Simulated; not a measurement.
# Ba2BiYO6, CAM-B3LYP: a self-consistent calculation at fixed positions

Program: an electronic-structure code (development build), plane waves with its own PAW datasets. The cell matches entry 2002487 of the Crystallography Open Database, at 1.043 times its volume per atom.

## Input

Lengths are in Å, energies in eV and positions fractional. Keys for the starting density, mixing and convergence are left out.

```yaml
crystal:
  lattice:
    - [0.0, 4.344821, 4.344821]
    - [4.344821, 0.0, 4.344821]
    - [4.344821, 4.344821, 0.0]
  atoms:
    - { symbol: Ba, position: [0.25, 0.25, 0.25] }
    - { symbol: Ba, position: [0.75, 0.75, 0.75] }
    - { symbol: Bi, position: [0.0, 0.0, 0.0] }
    - { symbol: "Y", position: [0.5, 0.5, 0.5] }
    - { symbol: O, position: [0.754, 0.246, 0.246] }
    - { symbol: O, position: [0.246, 0.754, 0.246] }
    - { symbol: O, position: [0.246, 0.754, 0.754] }
    - { symbol: O, position: [0.754, 0.246, 0.754] }
    - { symbol: O, position: [0.246, 0.246, 0.754] }
    - { symbol: O, position: [0.754, 0.754, 0.246] }
kpoints:
  mp_grid: { grid: [2, 2, 2], shift: [0, 0, 0] }
magnetization:
  spin_polarized: false
scf:
  occupations: { method: fermi_dirac }
hamiltonian:
  pseudopotentials: { kind: paw }
  xc: cam_b3lyp
basis:
  ecutwfc: 420
```

## Result

The hybrid ran on the mesh above. Its free energy and density were then corrected to a 4×4×4 mesh, by adding the change that a BLYP run showed between the two meshes.

- Free energy: -31667.7025 eV per cell, -3166.7703 eV per atom (its zero depends on the PAW datasets)
- Valence electrons: 82
- k-points at the start of the run: 3
- Spin: not polarised

Electrons near each atom are the smooth valence density's integral over a sphere (radii in Å: Ba 1.40, Bi 1.40, Y 1.40, O 0.95). The spheres may overlap, only waves up to 11 Å⁻¹ are summed, and the values aren't ionic charges.

| Atom | Electrons |
|---|---|
| Ba 1 | 7.29 |
| Ba 2 | 7.29 |
| Bi 3 | 12.97 |
| Y 4 | 9.13 |
| O 5 | 5.70 |
| O 6 | 5.70 |
| O 7 | 5.70 |
| O 8 | 5.70 |
| O 9 | 5.70 |
| O 10 | 5.70 |

Long-wave Fourier components of the smooth valence density, as its integral over the cell times exp(-iG·r), in electrons:

| h k l | d, Å | Re | Im |
|---|---|---|---|
| 0 0 1 | 5.017 | 4.16 | 0.00 |
| 0 1 0 | 5.017 | 4.16 | 0.00 |
| 1 0 0 | 5.017 | 4.16 | 0.00 |
| 1 1 1 | 5.017 | 4.16 | 0.00 |
| 0 1 1 | 4.345 | 17.2 | 0.00 |
| 1 0 1 | 4.345 | 17.2 | 0.00 |
| 1 1 0 | 4.345 | 17.2 | 0.00 |
| 0 1 -1 | 3.072 | 11.1 | 0.00 |
| 1 0 -1 | 3.072 | 11.1 | 0.00 |
| 1 1 2 | 3.072 | 11.1 | 0.00 |
| 1 2 1 | 3.072 | 11.1 | 0.00 |
| 1 -1 0 | 3.072 | 11.1 | 0.00 |
| 2 1 1 | 3.072 | 11.1 | 0.00 |
| 0 1 2 | 2.620 | 2.02 | 0.00 |

This state isn't known to be the ground state.
